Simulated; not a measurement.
# Pt2Os2, PBE with spin-orbit coupling: a self-consistent calculation at fixed positions

Program: an electronic-structure code (development build), plane waves with its own PAW datasets. The cell is a known structure type with other elements put in, at an estimated volume. It was generated, and needn't be a real material.

## Input

Lengths are in Å, energies in eV and positions fractional. Keys for the starting density, mixing and convergence are left out.

```yaml
crystal:
  lattice:
    - [0.0, 2.29486716, 2.29486716]
    - [2.29486716, 0.0, 2.29486716]
    - [4.58973432, 4.58973432, 0.0]
  atoms:
    - { symbol: Pt, position: [0.0, 0.0, 0.0] }
    - { symbol: Pt, position: [0.0, 0.0, 0.5] }
    - { symbol: Os, position: [0.5, 0.5, 0.25], spin: 2, spin_axis: [0.70711, 0.70711, 0.0] }
    - { symbol: Os, position: [0.5, 0.5, 0.75], spin: 2, spin_axis: [0.70711, 0.70711, 0.0] }
kpoints:
  mp_grid: { grid: [7, 7, 4], shift: [0.5, 0.5, 0.5] }
magnetization:
  noncollinear: true
  spin_orbit: true
scf:
  occupations: { method: fermi_dirac, width: 0.0335 }
hamiltonian:
  pseudopotentials: { kind: paw_fr }
  xc: pbe
basis:
  ecutwfc: 420
```

## Result

- Free energy: -47928.4571 eV per cell, -11982.1143 eV per atom (its zero depends on the PAW datasets)
- Energy extrapolated to zero smearing: -47928.4498 eV per cell
- Valence electrons: 68
- k-points at the start of the run: 56
- Spin: spinor wavefunctions, with every site's spin moment under 0.01 μB

Electrons near each atom are the smooth valence density's integral over a sphere (radii in Å: Pt 1.40, Os 1.40). The spheres may overlap, only waves up to 11 Å⁻¹ are summed, and the values aren't ionic charges.

| Atom | Electrons |
|---|---|
| Pt 1 | 18.63 |
| Pt 2 | 18.63 |
| Os 3 | 16.41 |
| Os 4 | 16.41 |

Long-wave Fourier components of the smooth valence density, as its integral over the cell times exp(-iG·r), in electrons:

| h k l | d, Å | Re | Im |
|---|---|---|---|
| 0 0 2 | 2.650 | 3.14 | 0.00 |
| 0 1 0 | 2.650 | 3.14 | 0.00 |
| 1 0 0 | 2.650 | 3.14 | 0.00 |
| 1 1 2 | 2.650 | 3.14 | 0.00 |
| 0 1 2 | 2.295 | 28.9 | 0.00 |
| 1 0 2 | 2.295 | 28.9 | 0.00 |
| 1 1 0 | 2.295 | 28.8 | 0.00 |
| 0 1 -2 | 1.623 | 14.6 | 0.00 |
| 1 0 -2 | 1.623 | 14.6 | 0.00 |
| 1 1 4 | 1.623 | 14.6 | 0.00 |
| 1 -1 0 | 1.623 | 14.6 | 0.00 |
| 1 2 2 | 1.623 | 14.6 | 0.00 |
| 2 1 2 | 1.623 | 14.6 | 0.00 |
| 0 1 4 | 1.384 | 1.24 | 0.00 |

This state isn't known to be the ground state.
